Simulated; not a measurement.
# Pr2Ir4, PBE: a self-consistent calculation at fixed positions

Program: an electronic-structure code (development build), plane waves with its own PAW datasets. The cell is strained, with displaced atoms. It was generated, and needn't be a real material.

## Input

Lengths are in Å, energies in eV and positions fractional. Keys for the starting density, mixing and convergence are left out.

```yaml
crystal:
  lattice:
    - [-0.023404, 3.86111, 3.837826]
    - [3.818167, -0.013444, 3.827865]
    - [3.820384, 3.853366, -0.015661]
  atoms:
    - { symbol: Pr, position: [0.991317, 0.957115, 0.024947] }
    - { symbol: Pr, position: [0.228046, 0.200153, 0.297126] }
    - { symbol: Ir, position: [0.605628, 0.616114, 0.635168] }
    - { symbol: Ir, position: [0.129475, 0.639515, 0.627356] }
    - { symbol: Ir, position: [0.6626, 0.556182, 0.115797] }
    - { symbol: Ir, position: [0.649912, 0.095984, 0.627617] }
kpoints:
  mp_grid: { grid: [4, 4, 4], shift: [0.0, 0.5, 0.5] }
magnetization:
  spin_polarized: false
scf:
  occupations: { method: fermi_dirac }
  lower_state_search: "off"
hamiltonian:
  pseudopotentials: { kind: paw }
  xc: pbe
basis:
  ecutwfc: 420
```

## Result

- Free energy: -61613.7122 eV per cell, -10268.9520 eV per atom (its zero depends on the PAW datasets)
- Energy extrapolated to zero smearing: -61613.3623 eV per cell
- Valence electrons: 94
- k-points at the start of the run: 32
- Spin: not polarised

Electrons near each atom are the smooth valence density's integral over a sphere (radii in Å: Pr 1.40, Ir 1.40). The spheres may overlap, only waves up to 11 Å⁻¹ are summed, and the values aren't ionic charges.

| Atom | Electrons |
|---|---|
| Pr 1 | 10.55 |
| Pr 2 | 10.58 |
| Ir 3 | 16.07 |
| Ir 4 | 16.12 |
| Ir 5 | 16.03 |
| Ir 6 | 16.07 |

Long-wave Fourier components of the smooth valence density, as the integral over the cell of the density times exp(-iG·r), in electrons:

| h k l | d, Å | Re | Im |
|---|---|---|---|
| 1 0 0 | 4.456 | -6.21 | 12.5 |
| 0 0 1 | 4.444 | -11.3 | 10.5 |
| 0 1 0 | 4.440 | -8.84 | 10.1 |
| 1 1 1 | 4.420 | -11.1 | -8.53 |
| 1 0 1 | 3.864 | 1.36 | 0.42 |
| 1 1 0 | 3.841 | 6.05 | -0.57 |
| 0 1 1 | 3.831 | -9.19 | -0.81 |
| 1 -1 0 | 2.728 | 7.83 | -4.40 |
| 0 1 -1 | 2.726 | 8.82 | 0.01 |
| 2 1 1 | 2.722 | 9.34 | 0.65 |
| 1 0 -1 | 2.721 | 8.99 | 6.18 |
| 1 1 2 | 2.713 | 9.64 | -5.23 |
| 1 2 1 | 2.703 | 6.37 | 4.58 |
| 2 0 1 | 2.331 | 13.1 | 14.8 |

This state isn't known to be the ground state. Spin polarisation was switched off, and a magnetic state may lie much lower.
